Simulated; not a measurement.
# Sn2As2Na2, r2SCAN: a self-consistent calculation at fixed positions

Program: an electronic-structure code (development build), plane waves with its own PAW datasets. The cell is strained, with displaced atoms. It was generated, and needn't be a real material.

## Input

Lengths are in Å, energies in eV and positions fractional. Keys for the starting density, mixing and convergence are left out.

```yaml
crystal:
  lattice:
    - [2.079773, 3.526414, -0.077278]
    - [-2.006525, 3.484124, 0.00764]
    - [-0.248852, -0.117824, 11.956003]
  atoms:
    - { symbol: Sn, position: [0.008042, 0.979493, 0.366369] }
    - { symbol: Sn, position: [0.00757, 0.006084, 0.852997] }
    - { symbol: As, position: [0.300482, 0.351629, 0.469836] }
    - { symbol: As, position: [0.61884, 0.686812, 0.975449] }
    - { symbol: Na, position: [0.668105, 0.679193, 0.652341] }
    - { symbol: Na, position: [0.348557, 0.336253, 0.140777] }
kpoints:
  mp_grid: { grid: [5, 5, 2], shift: [0.0, 0.0, 0.5] }
magnetization:
  spin_polarized: false
scf:
  occupations: { method: fermi_dirac }
  lower_state_search: "off"
hamiltonian:
  pseudopotentials: { kind: paw }
  xc: r2scan
basis:
  ecutwfc: 500
```

## Result

- Free energy: -24785.6022 eV per cell, -4130.9337 eV per atom (its zero depends on the PAW datasets)
- Energy extrapolated to zero smearing: -24785.5981 eV per cell
- Valence electrons: 76
- k-points at the start of the run: 25
- Spin: not polarised

Electrons near each atom are the smooth valence density's integral over a sphere (radii in Å: Sn 1.40, As 1.40, Na 1.40). The spheres may overlap, only waves up to 11 Å⁻¹ are summed, and the values aren't ionic charges.

| Atom | Electrons |
|---|---|
| Sn 1 | 12.28 |
| Sn 2 | 12.20 |
| As 3 | 14.17 |
| As 4 | 14.06 |
| Na 5 | 8.18 |
| Na 6 | 8.18 |

Long-wave Fourier components of the smooth valence density, as the integral over the cell of the density times exp(-iG·r), in electrons:

| h k l | d, Å | Re | Im |
|---|---|---|---|
| 0 0 1 | 11.947 | -0.27 | 0.58 |
| 0 0 2 | 5.973 | 16.4 | 16.8 |
| 0 0 3 | 3.982 | 0.05 | -4.69 |
| 1 0 0 | 3.559 | -0.64 | -3.45 |
| 1 1 0 | 3.504 | 1.39 | -0.66 |
| 0 1 0 | 3.497 | 0.83 | 2.38 |
| 1 0 -1 | 3.455 | 6.68 | 10.5 |
| 0 1 1 | 3.380 | -10.6 | 11.6 |
| 1 1 -1 | 3.380 | -11.5 | -12.4 |
| 1 0 1 | 3.369 | -18.1 | 10.7 |
| 1 1 1 | 3.345 | 16.3 | -12.5 |
| 0 1 -1 | 3.333 | 12.8 | 8.71 |
| 1 0 -2 | 3.121 | -14.2 | -23.1 |
| 0 1 2 | 3.053 | -11.6 | 19.1 |

This state isn't known to be the ground state.
